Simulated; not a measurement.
# Sn4Al4Sr6, PBE: a self-consistent calculation at fixed positions

Program: an electronic-structure code (development build), plane waves with its own PAW datasets. The cell is a slab in vacuum. It was generated, and needn't be a real material.

## Input

Lengths are in Å, energies in eV and positions fractional. Keys for the starting density, mixing and convergence are left out.

```yaml
crystal:
  lattice:
    - [7.060051, 0.0, 0.0]
    - [-0.258601, -10.474131, 0.0]
    - [0.0, 0.0, 15.582437]
  atoms:
    - { symbol: Sn, position: [0.035791, 0.640894, 0.151878] }
    - { symbol: Sn, position: [0.602046, 0.573407, 0.34645] }
    - { symbol: Sn, position: [0.511839, 0.285412, 0.052183] }
    - { symbol: Sn, position: [0.068038, 0.17419, 0.261616] }
    - { symbol: Al, position: [0.309256, 0.847221, 0.070041] }
    - { symbol: Al, position: [0.833671, 0.760042, 0.274937] }
    - { symbol: Al, position: [0.288371, 0.065776, 0.125403] }
    - { symbol: Al, position: [0.845595, 0.97013, 0.343251] }
    - { symbol: Sr, position: [0.79369, 0.96453, 0.10614] }
    - { symbol: Sr, position: [0.356254, 0.875031, 0.307907] }
    - { symbol: Sr, position: [0.027422, 0.328492, 0.072914] }
    - { symbol: Sr, position: [0.578646, 0.245793, 0.27859] }
    - { symbol: Sr, position: [0.561081, 0.569428, 0.120186] }
    - { symbol: Sr, position: [0.127844, 0.488672, 0.320427] }
kpoints:
  mp_grid: { grid: [3, 2, 1], shift: [0.0, 0.0, 0.0] }
magnetization:
  spin_polarized: false
scf:
  occupations: { method: fermi_dirac }
  lower_state_search: "off"
hamiltonian:
  pseudopotentials: { kind: paw }
  xc: pbe
basis:
  ecutwfc: 420
```

## Result

- Free energy: -47512.5367 eV per cell, -3393.7526 eV per atom (its zero depends on the PAW datasets)
- Energy extrapolated to zero smearing: -47512.3227 eV per cell
- Valence electrons: 128
- k-points at the start of the run: 4
- Spin: not polarised

Electrons near each atom are the smooth valence density's integral over a sphere (radii in Å: Sn 1.40, Al 1.40, Sr 1.40). The spheres may overlap, only waves up to 11 Å⁻¹ are summed, and the values aren't ionic charges.

| Atom | Electrons |
|---|---|
| Sn 1 | 12.27 |
| Sn 2 | 12.21 |
| Sn 3 | 12.20 |
| Sn 4 | 12.25 |
| Al 5 | 1.82 |
| Al 6 | 2.03 |
| Al 7 | 1.94 |
| Al 8 | 1.86 |
| Sr 9 | 7.94 |
| Sr 10 | 7.94 |
| Sr 11 | 7.97 |
| Sr 12 | 7.96 |
| Sr 13 | 7.99 |
| Sr 14 | 7.99 |

Long-wave Fourier components of the smooth valence density, as its integral over the cell times exp(-iG·r), in electrons:

| h k l | d, Å | Re | Im |
|---|---|---|---|
| 0 0 1 | 15.582 | 28.6 | -92.7 |
| 0 1 0 | 10.474 | -16.5 | -9.80 |
| 0 1 1 | 8.693 | -3.74 | -0.55 |
| 0 1 -1 | 8.693 | 1.66 | -22.1 |
| 0 0 2 | 7.791 | -25.4 | -15.9 |
| 1 0 0 | 7.058 | -2.08 | 1.18 |
| 1 0 1 | 6.429 | 1.02 | -1.89 |
| 1 0 -1 | 6.429 | 3.07 | 5.11 |
| 0 1 2 | 6.251 | -5.12 | -5.86 |
| 0 1 -2 | 6.251 | 1.77 | -3.78 |
| 1 -1 0 | 5.921 | 7.83 | -3.23 |
| 1 1 0 | 5.787 | 2.83 | -0.36 |
| 1 -1 1 | 5.535 | -1.97 | -11.6 |
| 1 -1 -1 | 5.535 | -2.46 | -0.88 |

This state isn't known to be the ground state.
